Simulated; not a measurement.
# Be6Li6P6, r2SCAN: a self-consistent calculation at fixed positions

Program: an electronic-structure code (development build), plane waves with its own PAW datasets. The cell is a slab in vacuum. It was generated, and needn't be a real material.

## Input

Lengths are in Å, energies in eV and positions fractional. Keys for the starting density, mixing and convergence are left out.

```yaml
crystal:
  lattice:
    - [3.681055, 0.0, 0.0]
    - [0.056031, 3.65846, 0.0]
    - [0.0, 0.0, 33.3618178]
  atoms:
    - { symbol: Be, position: [0.986794, 0.990548, 0.31636309] }
    - { symbol: Be, position: [0.966627, 0.004754, 0.50011812] }
    - { symbol: Be, position: [0.960834, 0.012041, 0.68493966] }
    - { symbol: Be, position: [0.480159, 0.495852, 0.31511811] }
    - { symbol: Be, position: [0.468824, 0.506925, 0.50033021] }
    - { symbol: Be, position: [0.454946, 0.497353, 0.68436459] }
    - { symbol: Li, position: [0.504365, 0.000441, 0.25393742] }
    - { symbol: Li, position: [0.476464, 0.00811, 0.43914866] }
    - { symbol: Li, position: [0.453892, 0.996268, 0.6228511] }
    - { symbol: Li, position: [0.98464, 0.510865, 0.37992424] }
    - { symbol: Li, position: [0.95993, 0.505772, 0.56375859] }
    - { symbol: Li, position: [0.948167, 0.508197, 0.74606258] }
    - { symbol: P, position: [0.480496, 0.014717, 0.35637742] }
    - { symbol: P, position: [0.454141, 0.018532, 0.54018246] }
    - { symbol: P, position: [0.446525, 0.018048, 0.72351157] }
    - { symbol: P, position: [0.996943, 0.49689, 0.27599958] }
    - { symbol: P, position: [0.992414, 0.496745, 0.46015034] }
    - { symbol: P, position: [0.94824, 0.497353, 0.64360189] }
kpoints:
  mp_grid: { grid: [5, 5, 1], shift: [0.0, 0.5, 0.0] }
magnetization:
  spin_polarized: false
scf:
  occupations: { method: fermi_dirac }
hamiltonian:
  pseudopotentials: { kind: paw }
  xc: r2scan
basis:
  ecutwfc: 500
efield:
  axis: 3
  dipole_correction: true
```

## Result

- Free energy: -6356.7266 eV per cell, -353.1515 eV per atom (its zero depends on the PAW datasets)
- Energy extrapolated to zero smearing: -6356.7265 eV per cell
- Valence electrons: 60
- k-points at the start of the run: 13
- Spin: not polarised

Electrons near each atom are the smooth valence density's integral over a sphere (radii in Å: Be 1.31, Li 1.40, P 1.39). The spheres may overlap, only waves up to 11 Å⁻¹ are summed, and the values aren't ionic charges.

| Atom | Electrons |
|---|---|
| Be 1 | 2.07 |
| Be 2 | 2.09 |
| Be 3 | 2.10 |
| Be 4 | 2.09 |
| Be 5 | 2.10 |
| Be 6 | 2.10 |
| Li 7 | 2.57 |
| Li 8 | 2.69 |
| Li 9 | 2.69 |
| Li 10 | 2.66 |
| Li 11 | 2.67 |
| Li 12 | 2.56 |
| P 13 | 4.70 |
| P 14 | 4.72 |
| P 15 | 4.74 |
| P 16 | 4.71 |
| P 17 | 4.73 |
| P 18 | 4.71 |

Long-wave Fourier components of the smooth valence density, as its integral over the cell times exp(-iG·r), in electrons:

| h k l | d, Å | Re | Im |
|---|---|---|---|
| 0 0 1 | 33.362 | -34.5 | 0.10 |
| 0 0 2 | 16.681 | -5.75 | -0.12 |
| 0 0 3 | 11.121 | 11.4 | 0.00 |
| 0 0 4 | 8.341 | 6.76 | 0.18 |
| 0 0 5 | 6.672 | -10.3 | -0.23 |
| 0 0 6 | 5.560 | -0.71 | 0.11 |
| 0 0 7 | 4.766 | 1.96 | -0.02 |
| 0 0 8 | 4.170 | 4.83 | 0.07 |
| 0 0 9 | 3.707 | -0.99 | -0.16 |
| 1 0 0 | 3.681 | 0.07 | -0.51 |
| 0 1 0 | 3.659 | -0.04 | -0.82 |
| 1 0 1 | 3.658 | -0.19 | 0.69 |
| 1 0 -1 | 3.658 | 0.05 | 0.32 |
| 0 1 1 | 3.637 | 0.18 | 0.27 |

This state isn't known to be the ground state.
